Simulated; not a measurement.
# Fe2Cl4, PBEsol +U: a self-consistent calculation at fixed positions

Program: an electronic-structure code (development build), plane waves with its own PAW datasets. The cell is a known structure type with other elements put in, at an estimated volume. It was generated, and needn't be a real material.

## Input

Lengths are in Å, energies in eV and positions fractional. Keys for the starting density, mixing and convergence are left out.

```yaml
crystal:
  lattice:
    - [5.80568179, 0.0, 0.0]
    - [0.0, 5.80568179, 0.0]
    - [0.0, 0.0, 3.81637466]
  atoms:
    - { symbol: Fe, position: [0.0, 0.0, 0.0], spin: 4.0 }
    - { symbol: Fe, position: [0.5, 0.5, 0.5], spin: -4.0 }
    - { symbol: Cl, position: [0.304, 0.304, 0.0] }
    - { symbol: Cl, position: [0.696, 0.696, 0.0] }
    - { symbol: Cl, position: [0.804, 0.196, 0.5] }
    - { symbol: Cl, position: [0.196, 0.804, 0.5] }
kpoints:
  mp_grid: { grid: [3, 3, 5], shift: [0.5, 0.5, 0.5] }
magnetization:
  spin_polarized: true
scf:
  occupations: { method: fermi_dirac, width: 0.0223 }
hamiltonian:
  pseudopotentials: { kind: paw }
  xc: pbesol
  hubbard:
    projectors: all-electron-ortho-atomic
    sites: [{ species: Fe, l: d, u_eff: 4.08 }]
basis:
  ecutwfc: 420
```

## Result

- Free energy: -13142.8401 eV per cell, -2190.4734 eV per atom (its zero depends on the PAW datasets)
- Energy extrapolated to zero smearing: -13142.8401 eV per cell
- Valence electrons: 60
- k-points at the start of the run: 12
- Spin: collinear
- Total spin moment of the cell: about 0.0 μB

Electrons near each atom are the smooth valence density's integral over a sphere (radii in Å: Fe 1.40, Cl 1.28). The spheres may overlap, only waves up to 11 Å⁻¹ are summed, and the values aren't ionic charges. The spin moments are the program's own, from other spheres that don't overlap.

| Atom | Electrons | Spin moment, μB |
|---|---|---|
| Fe 1 | 15.00 | 3.58 |
| Fe 2 | 15.00 | -3.58 |
| Cl 3 | 6.25 | -0.02 |
| Cl 4 | 6.25 | -0.02 |
| Cl 5 | 6.25 | 0.02 |
| Cl 6 | 6.25 | 0.02 |

Long-wave Fourier components of the smooth valence density, as the integral over the cell of the density times exp(-iG·r), in electrons:

| h k l | d, Å | Re | Im |
|---|---|---|---|
| 1 1 0 | 4.105 | 27.8 | 0.00 |
| 1 -1 0 | 4.105 | 27.8 | 0.00 |
| 0 1 1 | 3.189 | 18.1 | 0.00 |
| 0 1 -1 | 3.189 | 18.1 | 0.00 |
| 1 0 1 | 3.189 | 18.1 | 0.00 |
| 1 0 -1 | 3.189 | 18.1 | 0.00 |
| 0 2 0 | 2.903 | 11.9 | 0.00 |
| 2 0 0 | 2.903 | 11.9 | 0.00 |
| 1 1 1 | 2.795 | -11.1 | 0.00 |
| 1 1 -1 | 2.795 | -11.1 | 0.00 |
| 1 -1 1 | 2.795 | 11.1 | 0.00 |
| 1 -1 -1 | 2.795 | 11.1 | 0.00 |
| 1 2 0 | 2.596 | 6.69 | 0.00 |
| 1 -2 0 | 2.596 | -6.69 | 0.00 |

This state isn't known to be the ground state.
